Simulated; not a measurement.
# Eu3Bi, a composed functional: a self-consistent calculation at fixed positions

Program: an electronic-structure code (development build), plane waves with its own PAW datasets. The cell is a known structure type with other elements put in, at an estimated volume. It was generated, and needn't be a real material.

## Input

Lengths are in Å, energies in eV and positions fractional. Keys for the starting density, mixing and convergence are left out.

```yaml
crystal:
  lattice:
    - [0.0, 4.21067045, 4.21067045]
    - [4.21067045, 0.0, 4.21067045]
    - [4.21067045, 4.21067045, 0.0]
  atoms:
    - { symbol: Eu, position: [0.5, 0.5, 0.5], spin: 7.0 }
    - { symbol: Eu, position: [0.75, 0.75, 0.75], spin: 7.0 }
    - { symbol: Bi, position: [0.0, 0.0, 0.0] }
    - { symbol: Eu, position: [0.25, 0.25, 0.25], spin: 7.0 }
kpoints:
  mp_grid: { grid: [4, 4, 4], shift: [0, 0, 0] }
magnetization:
  spin_polarized: true
scf:
  occupations: { method: fermi_dirac, width: 0.0268 }
hamiltonian:
  pseudopotentials: { kind: paw }
  xc: { preset: r2scan0, exx: 0.193 }
basis:
  ecutwfc: 500
```

## Result

- Free energy: -38746.2471 eV per cell, -9686.5618 eV per atom (its zero depends on the PAW datasets)
- Energy extrapolated to zero smearing: -38746.2459 eV per cell
- Valence electrons: 66
- k-points at the start of the run: 8
- Spin: collinear
- Total spin moment of the cell: about 24.0 μB

Electrons near each atom are the smooth valence density's integral over a sphere (radii in Å: Eu 1.40, Bi 1.40). The spheres may overlap, only waves up to 11 Å⁻¹ are summed, and the values aren't ionic charges. The spin moments are the program's own, from other spheres that don't overlap.

| Atom | Electrons | Spin moment, μB |
|---|---|---|
| Eu 1 | 14.89 | 7.57 |
| Eu 2 | 14.86 | 7.41 |
| Bi 3 | 12.84 | -0.21 |
| Eu 4 | 14.86 | 7.41 |

Long-wave Fourier components of the smooth valence density, as its integral over the cell times exp(-iG·r), in electrons:

| h k l | d, Å | Re | Im |
|---|---|---|---|
| 0 0 1 | 4.862 | -1.61 | 0.00 |
| 0 1 0 | 4.862 | -1.61 | 0.00 |
| 1 0 0 | 4.862 | -1.61 | 0.00 |
| 1 1 1 | 4.862 | -1.61 | 0.00 |
| 0 1 1 | 4.211 | -1.73 | 0.00 |
| 1 0 1 | 4.211 | -1.73 | 0.00 |
| 1 1 0 | 4.211 | -1.73 | 0.00 |
| 0 1 -1 | 2.977 | 36.9 | 0.00 |
| 1 0 -1 | 2.977 | 36.9 | 0.00 |
| 1 1 2 | 2.977 | 36.9 | 0.00 |
| 1 2 1 | 2.977 | 36.9 | 0.00 |
| 1 -1 0 | 2.977 | 36.9 | 0.00 |
| 2 1 1 | 2.977 | 36.9 | 0.00 |
| 0 1 2 | 2.539 | -2.04 | 0.00 |

This state isn't known to be the ground state.
